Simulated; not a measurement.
# NiCr2S4, r2SCAN +U: a self-consistent calculation at fixed positions

Program: an electronic-structure code (development build), plane waves with its own PAW datasets. The cell is strained, with displaced atoms. It was generated, and needn't be a real material.

## Input

Lengths are in Å, energies in eV and positions fractional. Keys for the starting density, mixing and convergence are left out.

```yaml
crystal:
  lattice:
    - [0.060032, 3.515269, 0.020422]
    - [5.908604, 0.104266, -0.063745]
    - [-2.762991, 1.674038, -5.536019]
  atoms:
    - { symbol: Ni, position: [0.564866, 0.50532, 0.99048], spin: -4.0 }
    - { symbol: Cr, position: [0.285658, 0.737237, 0.481838], spin: 4.96 }
    - { symbol: Cr, position: [0.788945, 0.216825, 0.46338], spin: 4.96 }
    - { symbol: S, position: [0.865623, 0.469133, 0.267196] }
    - { symbol: S, position: [0.215225, 0.495437, 0.721491] }
    - { symbol: S, position: [0.354655, 0.945577, 0.270161] }
    - { symbol: S, position: [0.653491, 0.053047, 0.753578] }
kpoints:
  mp_grid: { grid: [5, 4, 3], shift: [0.0, 0.5, 0.5] }
magnetization:
  spin_polarized: true
scf:
  occupations: { method: fermi_dirac }
  lower_state_search: "off"
hamiltonian:
  pseudopotentials: { kind: paw }
  xc: r2scan
  hubbard:
    projectors: all-electron-ortho-atomic
    sites:
      - { species: Cr, l: d, u_eff: 2.93 }
      - { species: Ni, l: d, u_eff: 5.57 }
      - { species: S, l: p, u_eff: 0.0 }
    v: [{ species: [Cr, S], l: [d, p], v: 1.36, r_cut: 2.592 }]
basis:
  ecutwfc: 500
```

## Result

- Free energy: -16236.4661 eV per cell, -2319.4952 eV per atom (its zero depends on the PAW datasets)
- Valence electrons: 70
- Spin: collinear
- Total spin moment of the cell: about 4.0 μB

Electrons near each atom are the smooth valence density's integral over a sphere (radii in Å: Ni 1.38, Cr 1.40, S 1.32). The spheres may overlap, only waves up to 11 Å⁻¹ are summed, and the values aren't ionic charges. The spin moments are the program's own, from other spheres that don't overlap.

| Atom | Electrons | Spin moment, μB |
|---|---|---|
| Ni 1 | 17.38 | -1.61 |
| Cr 2 | 13.56 | 2.60 |
| Cr 3 | 13.60 | 2.64 |
| S 4 | 5.62 | -0.10 |
| S 5 | 5.56 | -0.09 |
| S 6 | 5.66 | -0.11 |
| S 7 | 5.40 | -0.14 |

Long-wave Fourier components of the smooth valence density, as the integral over the cell of the density times exp(-iG·r), in electrons:

| h k l | d, Å | Re | Im |
|---|---|---|---|
| 0 0 1 | 5.576 | -9.50 | -3.09 |
| 0 1 0 | 5.305 | -14.9 | -0.23 |
| 0 1 -1 | 5.132 | -17.5 | 1.35 |
| 1 0 0 | 3.363 | -13.7 | 4.92 |
| 1 0 1 | 3.339 | -12.0 | 4.12 |
| 0 1 1 | 3.204 | -14.0 | -1.14 |
| 0 1 -2 | 3.090 | -14.1 | 1.70 |
| 1 1 0 | 3.067 | 27.5 | -7.20 |
| 1 -1 1 | 2.973 | 24.4 | -6.33 |
| 0 2 -1 | 2.951 | 26.5 | -0.08 |
| 0 0 2 | 2.788 | 20.6 | 7.96 |
| 1 1 1 | 2.699 | -13.2 | -5.41 |
| 1 1 -1 | 2.676 | 2.72 | -2.17 |
| 1 -1 0 | 2.658 | -9.55 | 2.57 |

This state isn't known to be the ground state.
